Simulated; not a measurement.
# Ba2CaMoO6, PBE: a self-consistent calculation at fixed positions

Program: an electronic-structure code (development build), plane waves with its own PAW datasets. The cell is a slab in vacuum. It was generated, and needn't be a real material.

## Input

Lengths are in Å, energies in eV and positions fractional. Keys for the starting density, mixing and convergence are left out.

```yaml
crystal:
  lattice:
    - [5.933964, 0.0, 0.0]
    - [-0.180907, -6.054789, 0.0]
    - [0.0, 0.0, 15.476552]
  atoms:
    - { symbol: Ba, position: [0.128914, 0.619338, 0.076953] }
    - { symbol: Ba, position: [0.61671, 0.09792, 0.074581] }
    - { symbol: Ca, position: [0.621339, 0.613934, 0.212053] }
    - { symbol: Mo, position: [0.12848, 0.129103, 0.214697] }
    - { symbol: O, position: [0.354472, 0.894616, 0.214177] }
    - { symbol: O, position: [0.897139, 0.90257, 0.209356] }
    - { symbol: O, position: [0.898546, 0.344483, 0.212792] }
    - { symbol: O, position: [0.34694, 0.347926, 0.215316] }
    - { symbol: O, position: [0.115522, 0.1086, 0.088725] }
    - { symbol: O, position: [0.60508, 0.615269, 0.059389] }
kpoints:
  mp_grid: { grid: [3, 3, 1], shift: [0.5, 0.5, 0.0] }
magnetization:
  spin_polarized: false
scf:
  occupations: { method: fermi_dirac }
  lower_state_search: "off"
hamiltonian:
  pseudopotentials: { kind: paw }
  xc: pbe
basis:
  ecutwfc: 420
```

## Result

- Free energy: -22084.0197 eV per cell, -2208.4020 eV per atom (its zero depends on the PAW datasets)
- Energy extrapolated to zero smearing: -22084.0196 eV per cell
- Valence electrons: 80
- k-points at the start of the run: 5
- Spin: not polarised

Electrons near each atom are the smooth valence density's integral over a sphere (radii in Å: Ba 1.40, Ca 1.40, Mo 1.40, O 0.95). The spheres may overlap, only waves up to 11 Å⁻¹ are summed, and the values aren't ionic charges.

| Atom | Electrons |
|---|---|
| Ba 1 | 7.31 |
| Ba 2 | 7.31 |
| Ca 3 | 8.60 |
| Mo 4 | 13.47 |
| O 5 | 5.61 |
| O 6 | 5.65 |
| O 7 | 5.64 |
| O 8 | 5.71 |
| O 9 | 5.60 |
| O 10 | 5.49 |

Long-wave Fourier components of the smooth valence density, as its integral over the cell times exp(-iG·r), in electrons:

| h k l | d, Å | Re | Im |
|---|---|---|---|
| 0 0 1 | 15.477 | 38.3 | -60.1 |
| 0 0 2 | 7.738 | -23.7 | -42.8 |
| 0 1 0 | 6.055 | 5.04 | -4.41 |
| 1 0 0 | 5.931 | 3.57 | -5.49 |
| 0 1 1 | 5.639 | -4.26 | -5.04 |
| 0 1 -1 | 5.639 | 6.57 | 5.42 |
| 1 0 1 | 5.538 | -5.79 | -5.61 |
| 1 0 -1 | 5.538 | 5.67 | 3.71 |
| 0 0 3 | 5.159 | -22.5 | 7.73 |
| 0 1 2 | 4.769 | -6.48 | 3.06 |
| 0 1 -2 | 4.769 | -2.62 | 9.46 |
| 1 0 2 | 4.707 | -8.23 | 2.74 |
| 1 0 -2 | 4.707 | -2.51 | 7.67 |
| 1 -1 0 | 4.302 | 17.1 | 1.49 |

This state isn't known to be the ground state.
